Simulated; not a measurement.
# Sr2Se2F5, RPBE: a self-consistent calculation at fixed positions

Program: an electronic-structure code (development build), plane waves with its own PAW datasets. The cell is a crystal's, with a point defect. It was generated, and needn't be a real material.

## Input

Lengths are in Å, energies in eV and positions fractional. Keys for the starting density, mixing and convergence are left out.

```yaml
crystal:
  lattice:
    - [6.867924, -0.085575, 0.099967]
    - [-0.071309, 5.819504, -0.144805]
    - [-1.329398, -0.095056, 4.501893]
  atoms:
    - { symbol: Sr, position: [0.736932, 0.262209, 0.374506] }
    - { symbol: Sr, position: [0.288842, 0.729184, 0.634579] }
    - { symbol: Se, position: [0.160445, 0.256786, 0.043743] }
    - { symbol: Se, position: [0.841219, 0.759827, 0.935153] }
    - { symbol: F, position: [0.121205, 0.266139, 0.650696] }
    - { symbol: F, position: [0.907745, 0.756051, 0.346974] }
    - { symbol: F, position: [0.686112, 0.986428, 0.809424] }
    - { symbol: F, position: [0.697358, 0.527196, 0.874237] }
    - { symbol: F, position: [0.291688, 0.99882, 0.130202] }
kpoints:
  mp_grid: { grid: [3, 3, 4], shift: [0.5, 0.5, 0.5] }
magnetization:
  spin_polarized: false
scf:
  occupations: { method: fermi_dirac }
  lower_state_search: "off"
hamiltonian:
  pseudopotentials: { kind: paw }
  xc: rpbe
basis:
  ecutwfc: 420
```

## Result

- Free energy: -22099.6943 eV per cell, -2455.5216 eV per atom (its zero depends on the PAW datasets)
- Energy extrapolated to zero smearing: -22099.6297 eV per cell
- Valence electrons: 87
- k-points at the start of the run: 18
- Spin: not polarised

Electrons near each atom are the smooth valence density's integral over a sphere (radii in Å: Sr 1.40, Se 1.40, F 0.96). The spheres may overlap, only waves up to 11 Å⁻¹ are summed, and the values aren't ionic charges.

| Atom | Electrons |
|---|---|
| Sr 1 | 7.92 |
| Sr 2 | 7.93 |
| Se 3 | 15.76 |
| Se 4 | 16.76 |
| F 5 | 6.76 |
| F 6 | 6.74 |
| F 7 | 6.81 |
| F 8 | 6.89 |
| F 9 | 6.78 |

Long-wave Fourier components of the smooth valence density, as its integral over the cell times exp(-iG·r), in electrons:

| h k l | d, Å | Re | Im |
|---|---|---|---|
| 1 0 0 | 6.612 | 17.1 | 4.94 |
| 0 1 0 | 5.813 | 4.83 | 1.60 |
| 0 0 1 | 4.517 | 19.5 | 7.33 |
| 1 -1 0 | 4.449 | 16.4 | -3.15 |
| 1 0 -1 | 4.311 | 11.3 | 4.54 |
| 1 1 0 | 4.287 | -20.3 | -4.53 |
| 0 1 -1 | 3.655 | 11.0 | 3.95 |
| 1 1 -1 | 3.501 | -21.2 | -2.75 |
| 0 1 1 | 3.485 | -4.15 | -2.78 |
| 1 -1 -1 | 3.426 | 32.5 | -7.53 |
| 1 0 1 | 3.333 | -1.67 | -1.21 |
| 2 0 0 | 3.306 | -29.7 | -3.46 |
| 2 0 -1 | 3.096 | -19.4 | 2.04 |
| 1 -1 1 | 2.963 | 9.23 | -1.74 |

This state isn't known to be the ground state.
